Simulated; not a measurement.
# PbMnRh2, PBE: a self-consistent calculation at fixed positions

Program: an electronic-structure code (development build), plane waves with its own PAW datasets. The cell is strained, with displaced atoms. It was generated, and needn't be a real material.

## Input

Lengths are in Å, energies in eV and positions fractional. Keys for the starting density, mixing and convergence are left out.

```yaml
crystal:
  lattice:
    - [0.02594, 3.117134, 3.149249]
    - [3.195121, 0.008669, 3.16652]
    - [3.194852, 3.134137, 0.008938]
  atoms:
    - { symbol: Pb, position: [0.576171, 0.518876, 0.405218] }
    - { symbol: Mn, position: [0.99825, 0.007155, 0.967699], spin: 4.5, spin_axis: [0.71386, 0.70029, 0.002] }
    - { symbol: Rh, position: [0.206397, 0.269511, 0.270252], spin: -1, spin_axis: [0.71386, 0.70029, 0.002] }
    - { symbol: Rh, position: [0.723566, 0.723083, 0.655454], spin: 1, spin_axis: [0.71386, 0.70029, 0.002] }
kpoints:
  mp_grid: { grid: [5, 5, 5], shift: [0.5, 0.0, 0.0] }
magnetization:
  noncollinear: true
  spin_orbit: false
scf:
  occupations: { method: fermi_dirac, width: 0.0332 }
hamiltonian:
  pseudopotentials: { kind: paw }
  xc: pbe
basis:
  ecutwfc: 420
```

## Result

- Free energy: -28608.1807 eV per cell, -7152.0452 eV per atom (its zero depends on the PAW datasets)
- Energy extrapolated to zero smearing: -28608.1763 eV per cell
- Valence electrons: 63
- k-points at the start of the run: 63
- Spin: spinor wavefunctions
- Total spin moment of the cell: about (2.9, 2.8, 0.0) μB

Electrons near each atom are the smooth valence density's integral over a sphere (radii in Å: Pb 1.40, Mn 1.40, Rh 1.40). The spheres may overlap, only waves up to 11 Å⁻¹ are summed, and the values aren't ionic charges. The spin moments are the program's own, under a smooth weight round each atom that overlaps its neighbours', so an atom can show some of a neighbour's spin and they needn't add up to the total.

| Atom | Electrons | Spin moment (x, y, z), μB |
|---|---|---|
| Pb 1 | 12.74 | 0.00, 0.00, 0.00 |
| Mn 2 | 14.42 | 2.40, 2.36, 0.01 |
| Rh 3 | 16.61 | 0.14, 0.14, 0.00 |
| Rh 4 | 16.71 | 0.13, 0.12, 0.00 |

Long-wave Fourier components of the smooth valence density, as its integral over the cell times exp(-iG·r), in electrons:

| h k l | d, Å | Re | Im |
|---|---|---|---|
| 1 1 1 | 3.656 | 12.1 | 6.95 |
| 0 1 0 | 3.643 | -0.99 | 0.45 |
| 0 0 1 | 3.643 | -4.66 | -4.71 |
| 1 0 0 | 3.616 | 4.92 | 4.48 |
| 0 1 1 | 3.182 | -1.39 | 0.33 |
| 1 1 0 | 3.153 | -4.44 | -10.2 |
| 1 0 1 | 3.121 | -0.90 | -6.17 |
| 1 2 1 | 2.249 | 24.9 | 6.69 |
| 1 1 2 | 2.237 | 20.1 | 12.9 |
| 1 0 -1 | 2.231 | 24.8 | -6.24 |
| 0 1 -1 | 2.221 | 26.7 | -8.53 |
| 1 -1 0 | 2.219 | 27.9 | 1.69 |
| 2 1 1 | 2.215 | 23.5 | 8.37 |
| 1 2 2 | 1.922 | -4.30 | -6.41 |

This state isn't known to be the ground state.
